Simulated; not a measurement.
# YTe, HSE06 with spin-orbit coupling: a self-consistent calculation at fixed positions

Program: an electronic-structure code (development build), plane waves with its own PAW datasets. The cell matches entry 1539910 of the Crystallography Open Database, at 0.993 times its volume per atom.

## Input

Lengths are in Å, energies in eV and positions fractional. Keys for the starting density, mixing and convergence are left out.

```yaml
crystal:
  lattice:
    - [0.0, 3.032427, 3.032427]
    - [3.032427, 0.0, 3.032427]
    - [3.032427, 3.032427, 0.0]
  atoms:
    - { symbol: "Y", position: [0.0, 0.0, 0.0] }
    - { symbol: Te, position: [0.5, 0.5, 0.5] }
kpoints:
  mp_grid: { grid: [3, 3, 3], shift: [0, 0, 0] }
magnetization:
  noncollinear: true
  spin_orbit: true
scf:
  occupations: { method: gaussian, width: 0.0581 }
hamiltonian:
  pseudopotentials: { kind: paw_fr }
  xc: hse06
basis:
  ecutwfc: 420
```

## Result

The hybrid ran on the mesh above. Its free energy and density were then corrected to a 5×5×5 mesh, by adding the change that a PBE run showed between the two meshes.

- Free energy: -10835.3784 eV per cell, -5417.6892 eV per atom (its zero depends on the PAW datasets)
- Valence electrons: 27
- k-points at the start of the run: 4
- Spin: spinor wavefunctions, with every site's spin moment under 0.01 μB

Electrons near each atom are the smooth valence density's integral over a sphere (radii in Å: Y 1.40, Te 1.40). The spheres may overlap, only waves up to 11 Å⁻¹ are summed, and the values aren't ionic charges.

| Atom | Electrons |
|---|---|
| Y 1 | 8.86 |
| Te 2 | 14.34 |

Long-wave Fourier components of the smooth valence density, as its integral over the cell times exp(-iG·r), in electrons:

| h k l | d, Å | Re | Im |
|---|---|---|---|
| 0 0 1 | 3.502 | -4.55 | 0.00 |
| 0 1 0 | 3.502 | -4.55 | 0.00 |
| 1 0 0 | 3.502 | -4.55 | 0.00 |
| 1 1 1 | 3.502 | -4.55 | 0.00 |
| 0 1 1 | 3.032 | 14.7 | 0.00 |
| 1 0 1 | 3.032 | 14.7 | 0.00 |
| 1 1 0 | 3.032 | 14.7 | 0.00 |
| 1 2 1 | 2.144 | 9.79 | 0.00 |
| 2 1 1 | 2.144 | 9.79 | 0.00 |
| 0 1 -1 | 2.144 | 9.79 | 0.00 |
| 1 0 -1 | 2.144 | 9.79 | 0.00 |
| 1 1 2 | 2.144 | 9.79 | 0.00 |
| 1 -1 0 | 2.144 | 9.79 | 0.00 |
| 0 1 2 | 1.829 | -2.88 | 0.00 |

A later search on this cell and these settings reached a state 14 meV per atom lower, so the state above isn't the ground state.
